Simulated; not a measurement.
# Fe3FSb4S4, PBE: a self-consistent calculation at fixed positions

Program: an electronic-structure code (development build), plane waves with its own PAW datasets. The cell is a crystal's, with a point defect. It was generated, and needn't be a real material.

## Input

Lengths are in Å, energies in eV and positions fractional. Keys for the starting density, mixing and convergence are left out.

```yaml
crystal:
  lattice:
    - [6.162805, 0.071666, 0.08374]
    - [0.070595, 6.036769, 0.110286]
    - [2.399157, 0.130709, 5.617582]
  atoms:
    - { symbol: Fe, position: [0.702947, 0.011694, 0.306361] }
    - { symbol: Fe, position: [0.310098, 0.516992, 0.195761] }
    - { symbol: F, position: [0.297322, 0.978563, 0.688112] }
    - { symbol: Fe, position: [0.6947, 0.484551, 0.796934] }
    - { symbol: Sb, position: [0.154565, 0.125166, 0.132361] }
    - { symbol: Sb, position: [0.850735, 0.636944, 0.362416] }
    - { symbol: Sb, position: [0.8535, 0.865343, 0.86968] }
    - { symbol: Sb, position: [0.147086, 0.376701, 0.629725] }
    - { symbol: S, position: [0.647087, 0.145231, 0.665471] }
    - { symbol: S, position: [0.346141, 0.644127, 0.840485] }
    - { symbol: S, position: [0.358505, 0.857309, 0.332976] }
    - { symbol: S, position: [0.640366, 0.348474, 0.171412] }
kpoints:
  mp_grid: { grid: [3, 3, 3], shift: [0.0, 0.0, 0.0] }
magnetization:
  spin_polarized: false
scf:
  occupations: { method: fermi_dirac }
  lower_state_search: "off"
hamiltonian:
  pseudopotentials: { kind: paw }
  xc: pbe
basis:
  ecutwfc: 420
```

## Result

- Free energy: -43794.8819 eV per cell, -3649.5735 eV per atom (its zero depends on the PAW datasets)
- Energy extrapolated to zero smearing: -43794.7320 eV per cell
- Valence electrons: 139
- k-points at the start of the run: 14
- Spin: not polarised

Electrons near each atom are the smooth valence density's integral over a sphere (radii in Å: Fe 1.40, F 0.96, Sb 1.40, S 1.32). The spheres may overlap, only waves up to 11 Å⁻¹ are summed, and the values aren't ionic charges.

| Atom | Electrons |
|---|---|
| Fe 1 | 16.18 |
| Fe 2 | 16.24 |
| F 3 | 6.68 |
| Fe 4 | 16.14 |
| Sb 5 | 13.01 |
| Sb 6 | 13.15 |
| Sb 7 | 13.01 |
| Sb 8 | 13.04 |
| S 9 | 5.33 |
| S 10 | 5.40 |
| S 11 | 5.36 |
| S 12 | 5.49 |

Long-wave Fourier components of the smooth valence density, as its integral over the cell times exp(-iG·r), in electrons:

| h k l | d, Å | Re | Im |
|---|---|---|---|
| 0 1 0 | 6.032 | -7.77 | 1.04 |
| 1 0 0 | 5.635 | 1.78 | 7.34 |
| 0 0 1 | 5.582 | 1.83 | -8.00 |
| 1 0 1 | 5.140 | -7.67 | -0.18 |
| 0 1 1 | 4.173 | 1.42 | -7.29 |
| 1 1 0 | 4.132 | -8.54 | 7.89 |
| 1 -1 0 | 4.104 | 15.2 | 5.81 |
| 0 1 -1 | 4.025 | -0.70 | 8.23 |
| 1 1 1 | 3.991 | 35.7 | -0.12 |
| 1 -1 1 | 3.838 | 35.6 | -1.69 |
| 1 0 -1 | 3.346 | 4.73 | -5.12 |
| 2 0 1 | 3.063 | 5.20 | 7.05 |
| 1 0 2 | 3.037 | -33.5 | -6.43 |
| 0 2 0 | 3.016 | 34.3 | -0.43 |

This state isn't known to be the ground state.
